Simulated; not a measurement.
# Br8Pa2, a composed functional: a self-consistent calculation at fixed positions

Program: an electronic-structure code (development build), plane waves with its own PAW datasets. The cell is a known structure type with other elements put in, at an estimated volume. It was generated, and needn't be a real material.

## Input

Lengths are in Å, energies in eV and positions fractional. Keys for the starting density, mixing and convergence are left out.

```yaml
crystal:
  lattice:
    - [-4.44226, 4.44226, 3.967118]
    - [4.44226, -4.44226, 3.967118]
    - [4.44226, 4.44226, -3.967118]
  atoms:
    - { symbol: Br, position: [0.352, 0.795, 0.557] }
    - { symbol: Br, position: [0.795, 0.738, 0.443] }
    - { symbol: Br, position: [0.738, 0.795, 0.943] }
    - { symbol: Br, position: [0.795, 0.352, 0.057] }
    - { symbol: Br, position: [0.648, 0.205, 0.443] }
    - { symbol: Br, position: [0.205, 0.648, 0.943] }
    - { symbol: Br, position: [0.262, 0.205, 0.057] }
    - { symbol: Br, position: [0.205, 0.262, 0.557] }
    - { symbol: Pa, position: [0.125, 0.875, 0.25] }
    - { symbol: Pa, position: [0.875, 0.125, 0.75] }
kpoints:
  mp_grid: { grid: [2, 2, 2], shift: [0, 0, 0] }
magnetization:
  spin_polarized: false
scf:
  occupations: { method: fermi_dirac, width: 0.0331 }
hamiltonian:
  pseudopotentials: { kind: paw }
  xc: { exchange: pbesol, correlation: pbesol, exx: { coeff: 0.389 } }
basis:
  ecutwfc: 420
```

## Result

The hybrid ran on the mesh above. Its free energy and density were then corrected to a 3×3×3 mesh, by adding the change that a PBEsol run showed between the two meshes.

- Free energy: -49174.4672 eV per cell, -4917.4467 eV per atom (its zero depends on the PAW datasets)
- Valence electrons: 82
- k-points at the start of the run: 4
- Spin: not polarised

Electrons near each atom are the smooth valence density's integral over a sphere (radii in Å: Br 1.40, Pa 1.40). The spheres may overlap, only waves up to 11 Å⁻¹ are summed, and the values aren't ionic charges.

| Atom | Electrons |
|---|---|
| Br 1 | 6.14 |
| Br 2 | 6.14 |
| Br 3 | 6.14 |
| Br 4 | 6.14 |
| Br 5 | 6.14 |
| Br 6 | 6.14 |
| Br 7 | 6.14 |
| Br 8 | 6.14 |
| Pa 9 | 9.46 |
| Pa 10 | 9.46 |

Long-wave Fourier components of the smooth valence density, as its integral over the cell times exp(-iG·r), in electrons:

| h k l | d, Å | Re | Im |
|---|---|---|---|
| 0 1 0 | 5.918 | 12.0 | 0.00 |
| 0 1 -1 | 5.918 | -12.0 | 0.00 |
| 1 0 0 | 5.918 | 12.0 | 0.00 |
| 1 0 -1 | 5.918 | 12.0 | 0.00 |
| 1 -1 1 | 4.442 | -19.5 | 0.00 |
| 1 -1 -1 | 4.442 | 19.5 | 0.00 |
| 0 1 1 | 3.553 | 0.23 | 0.00 |
| 0 1 -2 | 3.553 | -0.23 | 0.00 |
| 1 0 1 | 3.553 | -0.23 | 0.00 |
| 1 0 -2 | 3.553 | -0.23 | 0.00 |
| 1 -2 0 | 3.553 | -0.23 | 0.00 |
| 1 -2 1 | 3.553 | -0.23 | 0.00 |
| 2 -1 0 | 3.553 | -0.23 | 0.00 |
| 2 -1 -1 | 3.553 | 0.23 | 0.00 |

This state isn't known to be the ground state.
